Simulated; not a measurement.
# Y2Cl2Mo2O8, PBEsol: a self-consistent calculation at fixed positions

Program: an electronic-structure code (development build), plane waves with its own PAW datasets. The cell is a slab in vacuum. It was generated, and needn't be a real material.

## Input

Lengths are in Å, energies in eV and positions fractional. Keys for the starting density, mixing and convergence are left out.

```yaml
crystal:
  lattice:
    - [6.278864, 0.0, 0.0]
    - [-1.830091, 6.626249, 0.0]
    - [0.0, 0.0, 21.96932353]
  atoms:
    - { symbol: "Y", position: [0.691535, 0.921487, 0.44014293] }
    - { symbol: "Y", position: [0.954804, 0.204046, 0.59168129] }
    - { symbol: Cl, position: [0.962855, 0.243873, 0.3835017] }
    - { symbol: Cl, position: [0.997774, 0.769445, 0.37915525] }
    - { symbol: Mo, position: [0.497106, 0.310418, 0.47845674] }
    - { symbol: Mo, position: [0.137341, 0.810465, 0.55291968] }
    - { symbol: O, position: [0.588326, 0.577324, 0.46027933] }
    - { symbol: O, position: [0.046619, 0.547449, 0.57145429] }
    - { symbol: O, position: [0.376678, 0.850651, 0.50659691] }
    - { symbol: O, position: [0.262279, 0.274479, 0.52672662] }
    - { symbol: O, position: [0.183799, 0.958625, 0.62084476] }
    - { symbol: O, position: [0.714064, 0.215501, 0.51230974] }
    - { symbol: O, position: [0.453891, 0.173624, 0.41087921] }
    - { symbol: O, position: [0.933546, 0.908088, 0.51956422] }
kpoints:
  mp_grid: { grid: [3, 3, 1], shift: [0.0, 0.0, 0.0] }
magnetization:
  spin_polarized: false
scf:
  occupations: { method: fermi_dirac }
hamiltonian:
  pseudopotentials: { kind: paw }
  xc: pbesol
basis:
  ecutwfc: 420
efield:
  axis: 3
  dipole_correction: true
```

## Result

- Free energy: -24002.1840 eV per cell, -1714.4417 eV per atom (its zero depends on the PAW datasets)
- Energy extrapolated to zero smearing: -24002.1114 eV per cell
- Valence electrons: 112
- k-points at the start of the run: 5
- Spin: not polarised

Electrons near each atom are the smooth valence density's integral over a sphere (radii in Å: Y 1.40, Cl 1.28, Mo 1.40, O 0.95). The spheres may overlap, only waves up to 11 Å⁻¹ are summed, and the values aren't ionic charges.

| Atom | Electrons |
|---|---|
| Y 1 | 8.72 |
| Y 2 | 8.70 |
| Cl 3 | 6.11 |
| Cl 4 | 6.09 |
| Mo 5 | 14.21 |
| Mo 6 | 14.33 |
| O 7 | 5.66 |
| O 8 | 5.70 |
| O 9 | 5.69 |
| O 10 | 5.72 |
| O 11 | 5.67 |
| O 12 | 5.72 |
| O 13 | 5.65 |
| O 14 | 5.76 |

Long-wave Fourier components of the smooth valence density, as its integral over the cell times exp(-iG·r), in electrons:

| h k l | d, Å | Re | Im |
|---|---|---|---|
| 0 0 1 | 21.969 | -100 | -0.58 |
| 0 0 2 | 10.985 | 70.3 | -0.53 |
| 0 0 3 | 7.323 | -35.6 | 3.56 |
| 0 1 0 | 6.626 | 17.4 | -7.06 |
| 0 1 1 | 6.344 | -16.6 | 8.24 |
| 0 1 -1 | 6.344 | -12.5 | 4.50 |
| 1 0 0 | 6.052 | 10.1 | -4.57 |
| 1 0 1 | 5.835 | 4.91 | 13.1 |
| 1 0 -1 | 5.835 | -15.2 | -6.03 |
| 0 1 2 | 5.674 | 11.4 | -7.11 |
| 0 1 -2 | 5.674 | 3.63 | -2.03 |
| 0 0 4 | 5.492 | 8.96 | -6.96 |
| 1 0 2 | 5.301 | -23.5 | -20.0 |
| 1 0 -2 | 5.301 | 10.2 | 17.8 |

This state isn't known to be the ground state.
